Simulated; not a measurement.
# Ga4CaBaPd8, PBE: a self-consistent calculation at fixed positions

Program: an electronic-structure code (development build), plane waves with its own PAW datasets. The cell is a known structure type with other elements put in, at an estimated volume. It was generated, and needn't be a real material.

## Input

Lengths are in Å, energies in eV and positions fractional. Keys for the starting density, mixing and convergence are left out.

```yaml
crystal:
  lattice:
    - [0.0, 0.0, 5.669697]
    - [4.533505, -5.058015, 2.834848]
    - [4.533505, 5.058015, -2.834848]
  atoms:
    - { symbol: Ga, position: [0.6284, 0.1244, 0.4588] }
    - { symbol: Ga, position: [0.294, 0.8756, 0.5412] }
    - { symbol: Ga, position: [0.6284, 0.5412, 0.8756] }
    - { symbol: Ga, position: [0.294, 0.4588, 0.1244] }
    - { symbol: Ca, position: [0.9339, 0.5, 0.5] }
    - { symbol: Ba, position: [0.0, 0.0, 0.0] }
    - { symbol: Pd, position: [0.2746, 0.1245, 0.4633] }
    - { symbol: Pd, position: [0.9358, 0.8755, 0.5367] }
    - { symbol: Pd, position: [0.2746, 0.5367, 0.8755] }
    - { symbol: Pd, position: [0.9358, 0.4633, 0.1245] }
    - { symbol: Pd, position: [0.4086, 0.6704, 0.3296] }
    - { symbol: Pd, position: [0.7494, 0.3296, 0.6704] }
    - { symbol: Pd, position: [0.581, 0.1872, 0.1872] }
    - { symbol: Pd, position: [0.581, 0.8128, 0.8128] }
kpoints:
  mp_grid: { grid: [4, 3, 3], shift: [0.5, 0.0, 0.0] }
magnetization:
  spin_polarized: false
scf:
  occupations: { method: methfessel_paxton, width: 0.2087 }
  lower_state_search: "off"
hamiltonian:
  pseudopotentials: { kind: paw }
  xc: pbe
basis:
  ecutwfc: 420
```

## Result

- Free energy: -78662.8022 eV per cell, -5618.7716 eV per atom (its zero depends on the PAW datasets)
- Energy extrapolated to zero smearing: -78662.7973 eV per cell
- Valence electrons: 216
- k-points at the start of the run: 12
- Spin: not polarised

Electrons near each atom are the smooth valence density's integral over a sphere (radii in Å: Ga 1.40, Ca 1.40, Ba 1.40, Pd 1.40). The spheres may overlap, only waves up to 11 Å⁻¹ are summed, and the values aren't ionic charges.

| Atom | Electrons |
|---|---|
| Ga 1 | 14.76 |
| Ga 2 | 14.76 |
| Ga 3 | 14.76 |
| Ga 4 | 14.76 |
| Ca 5 | 8.78 |
| Ba 6 | 7.44 |
| Pd 7 | 17.95 |
| Pd 8 | 17.95 |
| Pd 9 | 17.95 |
| Pd 10 | 17.95 |
| Pd 11 | 17.97 |
| Pd 12 | 17.98 |
| Pd 13 | 17.82 |
| Pd 14 | 17.82 |

Long-wave Fourier components of the smooth valence density, as its integral over the cell times exp(-iG·r), in electrons:

| h k l | d, Å | Re | Im |
|---|---|---|---|
| 0 1 0 | 6.752 | -18.7 | 0.00 |
| 0 0 1 | 6.752 | -18.7 | 0.00 |
| 0 1 -1 | 5.058 | -26.8 | 0.00 |
| 1 0 0 | 4.946 | -24.2 | 1.35 |
| 1 1 -1 | 4.946 | -24.2 | 1.35 |
| 1 0 -1 | 4.807 | 13.8 | 1.04 |
| 1 1 0 | 4.807 | 13.8 | 1.04 |
| 0 1 1 | 4.534 | -65.7 | 0.00 |
| 1 2 -1 | 3.485 | -21.4 | 3.04 |
| 1 -1 0 | 3.485 | -21.4 | 3.05 |
| 1 0 1 | 3.485 | -21.4 | 3.05 |
| 1 1 -2 | 3.485 | -21.4 | 3.04 |
| 0 2 0 | 3.376 | 18.4 | 0.00 |
| 0 0 2 | 3.376 | 18.4 | 0.00 |

This state isn't known to be the ground state.
